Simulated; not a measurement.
# LiRu, r2SCAN: a self-consistent calculation at fixed positions

Program: an electronic-structure code (development build), plane waves with its own PAW datasets. The cell is a known structure type with other elements put in, at an estimated volume. It was generated, and needn't be a real material.

## Input

Lengths are in Å, energies in eV and positions fractional. Keys for the starting density, mixing and convergence are left out.

```yaml
crystal:
  lattice:
    - [2.851692, 0.0, 0.0]
    - [0.0, 2.851692, 0.0]
    - [0.0, 0.0, 3.212906]
  atoms:
    - { symbol: Li, position: [0.0, 0.0, 0.0] }
    - { symbol: Ru, position: [0.5, 0.5, 0.5] }
kpoints:
  mp_grid: { grid: [6, 6, 6], shift: [0.0, 0.0, 0.5] }
magnetization:
  spin_polarized: false
scf:
  occupations: { method: fermi_dirac }
  lower_state_search: "off"
hamiltonian:
  pseudopotentials: { kind: paw }
  xc: r2scan
basis:
  ecutwfc: 500
```

## Result

- Free energy: -6094.4886 eV per cell, -3047.2443 eV per atom (its zero depends on the PAW datasets)
- Energy extrapolated to zero smearing: -6094.4293 eV per cell
- Valence electrons: 19
- k-points at the start of the run: 30
- Spin: not polarised

Electrons near each atom are the smooth valence density's integral over a sphere (radii in Å: Li 1.40, Ru 1.40). The spheres may overlap, only waves up to 11 Å⁻¹ are summed, and the values aren't ionic charges.

| Atom | Electrons |
|---|---|
| Li 1 | 3.44 |
| Ru 2 | 14.98 |

Long-wave Fourier components of the smooth valence density, as its integral over the cell times exp(-iG·r), in electrons:

| h k l | d, Å | Re | Im |
|---|---|---|---|
| 0 0 1 | 3.213 | -8.23 | 0.00 |
| 0 1 0 | 2.852 | -7.33 | 0.00 |
| 1 0 0 | 2.852 | -7.33 | 0.00 |
| 0 1 1 | 2.133 | 7.93 | 0.00 |
| 0 1 -1 | 2.133 | 7.93 | 0.00 |
| 1 0 1 | 2.133 | 7.93 | 0.00 |
| 1 0 -1 | 2.133 | 7.93 | 0.00 |
| 1 1 0 | 2.017 | 7.35 | 0.00 |
| 1 -1 0 | 2.017 | 7.35 | 0.00 |
| 1 1 1 | 1.708 | -2.94 | 0.00 |
| 1 1 -1 | 1.708 | -2.94 | 0.00 |
| 1 -1 1 | 1.708 | -2.94 | 0.00 |
| 1 -1 -1 | 1.708 | -2.94 | 0.00 |
| 0 0 2 | 1.607 | 4.99 | 0.00 |

This state isn't known to be the ground state.
